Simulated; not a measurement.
# CmO2, r2SCAN +U with spin-orbit coupling: a self-consistent calculation at fixed positions

Program: an electronic-structure code (development build), plane waves with its own PAW datasets. The cell is a known structure type with other elements put in, at an estimated volume, with no exact symmetry. It was generated, and needn't be a real material.

## Input

Lengths are in Å, energies in eV and positions fractional. Keys for the starting density, mixing and convergence are left out.

```yaml
crystal:
  lattice:
    - [0.0, 2.72913919, 2.72913919]
    - [2.72913919, 0.0, 2.72913919]
    - [2.72913919, 2.72913919, 0.0]
  atoms:
    - { symbol: Cm, position: [0.003572607, 0.029770658, 0.986690155] }
    - { symbol: O, position: [0.290554675, 0.236060186, 0.239460211] }
    - { symbol: O, position: [0.745520622, 0.751852292, 0.768285783] }
kpoints:
  mp_grid: { grid: [6, 6, 6], shift: [0.0, 0.0, 0.0] }
magnetization:
  noncollinear: true
  spin_orbit: true
scf:
  occupations: { method: gaussian, width: 0.0994 }
hamiltonian:
  pseudopotentials: { kind: paw_fr }
  xc: r2scan
  hubbard:
    projectors: all-electron-ortho-atomic
    sites: [{ species: Cm, l: f, u_eff: 4.99 }]
basis:
  ecutwfc: 500
```

## Result

- Free energy: -17310.6117 eV per cell, -5770.2039 eV per atom (its zero depends on the PAW datasets)
- Energy extrapolated to zero smearing: -17310.6117 eV per cell
- Valence electrons: 30
- k-points at the start of the run: 112
- Spin: spinor wavefunctions, with every site's spin moment under 0.01 μB

Electrons near each atom are the smooth valence density's integral over a sphere (radii in Å: Cm 1.40, O 0.95). The spheres may overlap, only waves up to 11 Å⁻¹ are summed, and the values aren't ionic charges.

| Atom | Electrons |
|---|---|
| Cm 1 | 15.21 |
| O 2 | 5.74 |
| O 3 | 5.74 |

Eigenvalues of the Hubbard occupation matrices (spin and orbital together):

- Cm 1 5f: 0.05 0.05 0.06 0.06 0.06 0.06 0.14 0.14 1.00 1.00 1.00 1.00 1.00 1.00

Long-wave Fourier components of the smooth valence density, as the integral over the cell of the density times exp(-iG·r), in electrons:

| h k l | d, Å | Re | Im |
|---|---|---|---|
| 0 0 1 | 3.151 | 10.7 | 0.80 |
| 0 1 0 | 3.151 | 10.2 | -1.81 |
| 1 0 0 | 3.151 | 8.56 | -0.08 |
| 1 1 1 | 3.151 | 9.82 | -1.24 |
| 0 1 1 | 2.729 | -0.07 | -1.00 |
| 1 0 1 | 2.729 | -0.03 | 1.70 |
| 1 1 0 | 2.729 | -0.23 | -1.13 |
| 0 1 -1 | 1.930 | 10.6 | -0.97 |
| 1 0 -1 | 1.930 | 10.5 | -1.03 |
| 1 1 2 | 1.930 | 10.7 | -0.92 |
| 1 2 1 | 1.930 | 10.5 | -1.89 |
| 1 -1 0 | 1.930 | 10.5 | -0.04 |
| 2 1 1 | 1.930 | 10.5 | -1.95 |
| 1 1 -1 | 1.646 | 2.51 | -0.95 |

A later search on this cell and these settings reached a state 1246 meV per atom lower, so the state above isn't the ground state. An open f shell has many self-consistent states, and a run often ends in a higher one.
